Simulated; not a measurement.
# SnMnCo2, r2SCAN with spin-orbit coupling: a self-consistent calculation at fixed positions

Program: an electronic-structure code (development build), plane waves with its own PAW datasets. The cell is strained, with displaced atoms. It was generated, and needn't be a real material.

## Input

Lengths are in Å, energies in eV and positions fractional. Keys for the starting density, mixing and convergence are left out.

```yaml
crystal:
  lattice:
    - [0.028563, 3.07019, 3.024146]
    - [3.123687, -0.03653, 3.089238]
    - [3.074025, 3.08562, 0.013132]
  atoms:
    - { symbol: Sn, position: [0.42964, 0.514383, 0.529758] }
    - { symbol: Mn, position: [0.991952, 0.962205, 0.019428] }
    - { symbol: Co, position: [0.236419, 0.224872, 0.251726] }
    - { symbol: Co, position: [0.736585, 0.825559, 0.73592] }
kpoints:
  mp_grid: { grid: [5, 5, 5], shift: [0.0, 0.5, 0.0] }
magnetization:
  noncollinear: true
  spin_orbit: true
scf:
  occupations: { method: methfessel_paxton, width: 0.1136 }
hamiltonian:
  pseudopotentials: { kind: paw_fr }
  xc: r2scan
basis:
  ecutwfc: 500
```

## Result

- Free energy: -20188.3103 eV per cell, -5047.0776 eV per atom (its zero depends on the PAW datasets)
- Energy extrapolated to zero smearing: -20188.3085 eV per cell
- Valence electrons: 63
- k-points at the start of the run: 63
- Spin: spinor wavefunctions, with every site's spin moment under 0.01 μB

Electrons near each atom are the smooth valence density's integral over a sphere (radii in Å: Sn 1.40, Mn 1.40, Co 1.39). The spheres may overlap, only waves up to 11 Å⁻¹ are summed, and the values aren't ionic charges.

| Atom | Electrons |
|---|---|
| Sn 1 | 12.48 |
| Mn 2 | 14.46 |
| Co 3 | 16.68 |
| Co 4 | 16.78 |

Long-wave Fourier components of the smooth valence density, as the integral over the cell of the density times exp(-iG·r), in electrons:

| h k l | d, Å | Re | Im |
|---|---|---|---|
| 0 1 0 | 3.611 | 10.3 | 2.20 |
| 1 1 1 | 3.555 | -5.15 | 0.62 |
| 0 0 1 | 3.534 | 0.84 | 0.29 |
| 1 0 0 | 3.510 | 3.03 | -3.38 |
| 1 0 1 | 3.096 | -6.79 | -1.83 |
| 0 1 1 | 3.084 | -6.03 | 1.90 |
| 1 1 0 | 3.049 | -6.33 | 7.69 |
| 1 2 1 | 2.196 | 30.2 | 0.32 |
| 1 -1 0 | 2.192 | 32.0 | 6.15 |
| 0 1 -1 | 2.191 | 32.3 | -0.35 |
| 1 1 2 | 2.178 | 33.9 | 0.31 |
| 2 1 1 | 2.154 | 32.1 | 5.95 |
| 1 0 -1 | 2.141 | 32.6 | 5.61 |
| 1 -1 1 | 1.880 | -4.02 | -5.57 |

A later search on this cell and these settings reached a lower state, so the state above isn't the ground state.
